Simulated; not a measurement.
# Ru3Zr3Si3, LDA +U: a self-consistent calculation at fixed positions

Program: an electronic-structure code (development build), plane waves with its own PAW datasets. The cell is a slab in vacuum. It was generated, and needn't be a real material.

## Input

Lengths are in Å, energies in eV and positions fractional. Keys for the starting density, mixing and convergence are left out.

```yaml
crystal:
  lattice:
    - [6.702373, 0.0, 0.0]
    - [3.311506, -5.661547, 0.0]
    - [0.0, 0.0, 18.94544126]
  atoms:
    - { symbol: Ru, position: [0.748358, 0.286969, 0.54710156], spin: 2.0 }
    - { symbol: Ru, position: [0.013524, 0.784652, 0.54996923], spin: 2.0 }
    - { symbol: Ru, position: [0.257664, 0.020548, 0.55051772], spin: 2.0 }
    - { symbol: Zr, position: [0.427678, 0.581477, 0.45240243], spin: 0.0 }
    - { symbol: Zr, position: [0.00453, 0.42733, 0.44865675], spin: 0.0 }
    - { symbol: Zr, position: [0.59244, 0.014525, 0.44912268], spin: 0.0 }
    - { symbol: Si, position: [0.986323, 0.022547, 0.45097313], spin: 0.0 }
    - { symbol: Si, position: [0.33289, 0.365608, 0.54815586], spin: 0.0 }
    - { symbol: Si, position: [0.672112, 0.716269, 0.55134326], spin: 0.0 }
kpoints:
  mp_grid: { grid: [3, 3, 1], shift: [0.0, 0.0, 0.0] }
magnetization:
  spin_polarized: true
  magnetic_field: -2.73
scf:
  occupations: { method: fermi_dirac }
hamiltonian:
  pseudopotentials: { kind: paw }
  xc: lda
  hubbard:
    projectors: all-electron-ortho-atomic
    sites: [{ species: Ru, l: d, u_eff: 2.36 }]
efield:
  axis: 3
  dipole_correction: true
basis:
  ecutwfc: 420
```

## Result

- Free energy: -31320.5785 eV per cell, -3480.0643 eV per atom (its zero depends on the PAW datasets)
- Energy extrapolated to zero smearing: -31320.3954 eV per cell
- Valence electrons: 96
- k-points at the start of the run: 5
- Spin: collinear
- Total spin moment of the cell: about -1.2 μB

Electrons near each atom are the smooth valence density's integral over a sphere (radii in Å: Ru 1.40, Zr 1.40, Si 1.40). The spheres may overlap, only waves up to 11 Å⁻¹ are summed, and the values aren't ionic charges. The spin moments are the program's own, from other spheres that don't overlap.

| Atom | Electrons | Spin moment, μB |
|---|---|---|
| Ru 1 | 15.15 | 0.26 |
| Ru 2 | 15.18 | -0.41 |
| Ru 3 | 15.09 | -0.59 |
| Zr 4 | 9.99 | -0.01 |
| Zr 5 | 9.93 | -0.03 |
| Zr 6 | 10.01 | -0.03 |
| Si 7 | 3.55 | -0.01 |
| Si 8 | 3.46 | 0.01 |
| Si 9 | 3.39 | 0.01 |

Long-wave Fourier components of the smooth valence density, as its integral over the cell times exp(-iG·r), in electrons:

| h k l | d, Å | Re | Im |
|---|---|---|---|
| 0 0 1 | 18.945 | -89.6 | 4.80 |
| 0 0 2 | 9.473 | 72.4 | -9.14 |
| 0 0 3 | 6.315 | -48.8 | 12.4 |
| 1 0 0 | 5.785 | 6.01 | -0.07 |
| 1 1 0 | 5.750 | 8.30 | -1.28 |
| 0 1 0 | 5.662 | 6.44 | -1.90 |
| 1 0 1 | 5.533 | -4.64 | 4.24 |
| 1 0 -1 | 5.533 | -6.61 | -4.18 |
| 1 1 1 | 5.502 | -6.74 | 5.99 |
| 1 1 -1 | 5.502 | -9.21 | -3.56 |
| 0 1 1 | 5.425 | -6.30 | 6.54 |
| 0 1 -1 | 5.425 | -5.71 | -2.86 |
| 1 0 2 | 4.937 | 2.79 | -7.76 |
| 1 0 -2 | 4.937 | 6.26 | 7.95 |

This state isn't known to be the ground state.
